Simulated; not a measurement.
# Tl2Ti2P2S9Se, PBE +U: a self-consistent calculation at fixed positions

Program: an electronic-structure code (development build), plane waves with its own PAW datasets. The cell is a crystal's, with a point defect. It was generated, and needn't be a real material.

## Input

Lengths are in Å, energies in eV and positions fractional. Keys for the starting density, mixing and convergence are left out.

```yaml
crystal:
  lattice:
    - [6.219914, -0.033599, 0.150702]
    - [-0.274261, 6.938996, 0.108768]
    - [-0.974139, -2.380628, 8.722652]
  atoms:
    - { symbol: Tl, position: [0.258995, 0.299658, 0.54315] }
    - { symbol: Tl, position: [0.710837, 0.70034, 0.430453] }
    - { symbol: Ti, position: [0.517682, 0.307229, 0.020766] }
    - { symbol: Ti, position: [0.498243, 0.762151, 0.031522] }
    - { symbol: P, position: [0.685751, 0.116836, 0.285208] }
    - { symbol: P, position: [0.28363, 0.901032, 0.704349] }
    - { symbol: S, position: [0.3809, 0.043562, 0.150856] }
    - { symbol: S, position: [0.578811, 0.938206, 0.820528] }
    - { symbol: S, position: [0.346309, 0.530633, 0.132455] }
    - { symbol: S, position: [0.707811, 0.468824, 0.870292] }
    - { symbol: S, position: [0.833162, 0.326015, 0.148048] }
    - { symbol: S, position: [0.158594, 0.69663, 0.824621] }
    - { symbol: Se, position: [0.177052, 0.224288, 0.85564] }
    - { symbol: S, position: [0.834095, 0.860729, 0.189426] }
    - { symbol: S, position: [0.761566, 0.169448, 0.522342] }
    - { symbol: S, position: [0.195032, 0.793907, 0.521888] }
kpoints:
  mp_grid: { grid: [3, 3, 2], shift: [0.0, 0.0, 0.5] }
magnetization:
  spin_polarized: false
scf:
  occupations: { method: fermi_dirac, width: 0.0114 }
hamiltonian:
  pseudopotentials: { kind: paw }
  xc: pbe
  hubbard:
    sites: [{ species: Ti, l: d, u_eff: 4.66 }]
    projectors: all-electron-ortho-atomic
basis:
  ecutwfc: 420
```

## Result

- Free energy: -42983.3622 eV per cell, -2686.4601 eV per atom (its zero depends on the PAW datasets)
- Energy extrapolated to zero smearing: -42983.3622 eV per cell
- Valence electrons: 130
- k-points at the start of the run: 9
- Spin: not polarised

Electrons near each atom are the smooth valence density's integral over a sphere (radii in Å: Tl 1.40, Ti 1.40, P 1.39, S 1.32, Se 1.40). The spheres may overlap, only waves up to 11 Å⁻¹ are summed, and the values aren't ionic charges.

| Atom | Electrons |
|---|---|
| Tl 1 | 11.14 |
| Tl 2 | 11.17 |
| Ti 3 | 11.58 |
| Ti 4 | 11.09 |
| P 5 | 5.11 |
| P 6 | 6.02 |
| S 7 | 5.58 |
| S 8 | 5.51 |
| S 9 | 5.67 |
| S 10 | 5.24 |
| S 11 | 5.36 |
| S 12 | 5.33 |
| Se 13 | 15.01 |
| S 14 | 5.48 |
| S 15 | 5.27 |
| S 16 | 5.90 |

Eigenvalues of the Hubbard occupation matrices (for one spin):

- Ti 3 3d: 0.15 0.19 0.21 0.38 0.42
- Ti 4 3d: 0.12 0.14 0.19 0.39 0.41

Long-wave Fourier components of the smooth valence density, as its integral over the cell times exp(-iG·r), in electrons:

| h k l | d, Å | Re | Im |
|---|---|---|---|
| 0 0 1 | 8.782 | 16.8 | 4.00 |
| 0 1 0 | 6.723 | 1.35 | -9.00 |
| 1 0 0 | 6.187 | -22.1 | -8.00 |
| 0 1 -1 | 6.118 | -12.1 | -8.46 |
| 1 0 -1 | 5.304 | -40.0 | -12.3 |
| 1 0 1 | 4.843 | 5.78 | 3.90 |
| 0 1 1 | 4.797 | 6.13 | -5.78 |
| 1 -1 0 | 4.712 | 14.1 | 4.16 |
| 1 1 0 | 4.409 | -13.2 | -6.75 |
| 0 0 2 | 4.391 | 19.6 | 2.65 |
| 1 1 -1 | 4.364 | -2.36 | -0.35 |
| 1 -1 1 | 4.336 | -2.14 | 2.30 |
| 0 1 -2 | 4.179 | -10.8 | -1.07 |
| 1 -1 -1 | 3.989 | -4.84 | -2.15 |

This state isn't known to be the ground state.
